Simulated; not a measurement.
# O4AsB, PBE: a self-consistent calculation at fixed positions

Program: an electronic-structure code (development build), plane waves with its own PAW datasets. The cell matches entry 1534965 of the Crystallography Open Database, at 1.022 times its volume per atom.

## Input

Lengths are in Å, energies in eV and positions fractional. Keys for the starting density, mixing and convergence are left out.

```yaml
crystal:
  lattice:
    - [0.0, 4.498265, 0.0]
    - [4.498265, 0.0, 0.0]
    - [2.249132, 2.249132, -3.431738]
  atoms:
    - { symbol: O, position: [0.40589, 0.29022, 0.73524] }
    - { symbol: O, position: [0.70978, 0.14113, 0.26476] }
    - { symbol: O, position: [0.85887, 0.97454, 0.73524] }
    - { symbol: O, position: [0.02546, 0.59411, 0.26476] }
    - { symbol: As, position: [0.0, 0.0, 0.0] }
    - { symbol: B, position: [0.75, 0.25, 0.5] }
kpoints:
  mp_grid: { grid: [5, 5, 5], shift: [0.0, 0.0, 0.0] }
magnetization:
  spin_polarized: false
scf:
  occupations: { method: fermi_dirac }
  lower_state_search: "off"
hamiltonian:
  pseudopotentials: { kind: paw }
  xc: pbe
basis:
  ecutwfc: 420
```

## Result

- Free energy: -7281.8774 eV per cell, -1213.6462 eV per atom (its zero depends on the PAW datasets)
- Energy extrapolated to zero smearing: -7281.8774 eV per cell
- Valence electrons: 42
- k-points at the start of the run: 21
- Spin: not polarised

Electrons near each atom are the smooth valence density's integral over a sphere (radii in Å: O 0.95, As 1.40, B 1.15). The spheres may overlap, only waves up to 11 Å⁻¹ are summed, and the values aren't ionic charges.

| Atom | Electrons |
|---|---|
| O 1 | 5.91 |
| O 2 | 5.91 |
| O 3 | 5.91 |
| O 4 | 5.91 |
| As 5 | 16.77 |
| B 6 | 4.86 |

Long-wave Fourier components of the smooth valence density, as its integral over the cell times exp(-iG·r), in electrons:

| h k l | d, Å | Re | Im |
|---|---|---|---|
| 0 1 0 | 3.762 | 13.6 | -6.63 |
| 1 0 0 | 3.762 | 13.6 | 6.63 |
| 0 1 1 | 3.762 | 13.6 | 6.63 |
| 1 0 1 | 3.762 | 13.6 | -6.63 |
| 0 0 1 | 3.432 | 7.41 | 0.00 |
| 1 1 1 | 3.181 | 7.39 | 0.00 |
| 1 -1 0 | 3.181 | 7.39 | 0.00 |
| 1 1 0 | 2.333 | 9.01 | 12.1 |
| 1 1 2 | 2.333 | 9.01 | -12.1 |
| 1 -1 1 | 2.333 | 9.01 | 12.1 |
| 1 -1 -1 | 2.333 | 9.01 | -12.1 |
| 0 2 1 | 2.249 | -0.89 | 0.00 |
| 2 0 1 | 2.249 | -0.89 | 0.00 |
| 0 1 2 | 2.039 | 5.28 | 2.21 |

This state isn't known to be the ground state.
